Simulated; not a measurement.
# Ca2Mn2Sb4, r2SCAN: a self-consistent calculation at fixed positions

Program: an electronic-structure code (development build), plane waves with its own PAW datasets. The cell is a known structure type with other elements put in, at an estimated volume. It was generated, and needn't be a real material.

## Input

Lengths are in Å, energies in eV and positions fractional. Keys for the starting density, mixing and convergence are left out.

```yaml
crystal:
  lattice:
    - [4.387779, 0.0, 0.0]
    - [0.0, 4.387779, 0.0]
    - [0.0, 0.0, 10.803686]
  atoms:
    - { symbol: Ca, position: [0.0, 0.5, 0.724] }
    - { symbol: Ca, position: [0.5, 0.0, 0.276] }
    - { symbol: Mn, position: [0.0, 0.0, 0.0] }
    - { symbol: Mn, position: [0.5, 0.5, 0.0] }
    - { symbol: Sb, position: [0.0, 0.0, 0.5] }
    - { symbol: Sb, position: [0.5, 0.5, 0.5] }
    - { symbol: Sb, position: [0.0, 0.5, 0.1615] }
    - { symbol: Sb, position: [0.5, 0.0, 0.8385] }
kpoints:
  mp_grid: { grid: [4, 4, 2], shift: [0.0, 0.0, 0.5] }
magnetization:
  spin_polarized: false
scf:
  occupations: { method: fermi_dirac }
  lower_state_search: "off"
hamiltonian:
  pseudopotentials: { kind: paw }
  xc: r2scan
basis:
  ecutwfc: 500
```

## Result

- Free energy: -37448.2650 eV per cell, -4681.0331 eV per atom (its zero depends on the PAW datasets)
- Energy extrapolated to zero smearing: -37448.1010 eV per cell
- Valence electrons: 110
- k-points at the start of the run: 6
- Spin: not polarised

Electrons near each atom are the smooth valence density's integral over a sphere (radii in Å: Ca 1.40, Mn 1.40, Sb 1.40). The spheres may overlap, only waves up to 11 Å⁻¹ are summed, and the values aren't ionic charges.

| Atom | Electrons |
|---|---|
| Ca 1 | 8.39 |
| Ca 2 | 8.39 |
| Mn 3 | 14.12 |
| Mn 4 | 14.12 |
| Sb 5 | 13.11 |
| Sb 6 | 13.11 |
| Sb 7 | 13.16 |
| Sb 8 | 13.16 |

Long-wave Fourier components of the smooth valence density, as the integral over the cell of the density times exp(-iG·r), in electrons:

| h k l | d, Å | Re | Im |
|---|---|---|---|
| 0 0 1 | 10.804 | 12.5 | 0.00 |
| 0 0 2 | 5.402 | 25.3 | 0.00 |
| 0 1 1 | 4.065 | 0.00 | 5.08 |
| 0 1 -1 | 4.065 | 0.00 | -5.08 |
| 1 0 1 | 4.065 | 0.00 | -5.08 |
| 1 0 -1 | 4.065 | 0.00 | 5.08 |
| 0 0 3 | 3.601 | -11.4 | 0.00 |
| 0 1 2 | 3.406 | 0.00 | 21.5 |
| 0 1 -2 | 3.406 | 0.00 | -21.5 |
| 1 0 2 | 3.406 | 0.00 | -21.5 |
| 1 0 -2 | 3.406 | 0.00 | 21.5 |
| 1 1 0 | 3.103 | 9.79 | 0.00 |
| 1 -1 0 | 3.103 | 9.79 | 0.00 |
| 1 1 1 | 2.982 | -4.59 | 0.00 |

This state isn't known to be the ground state. Spin polarisation was switched off, and a magnetic state may lie much lower.
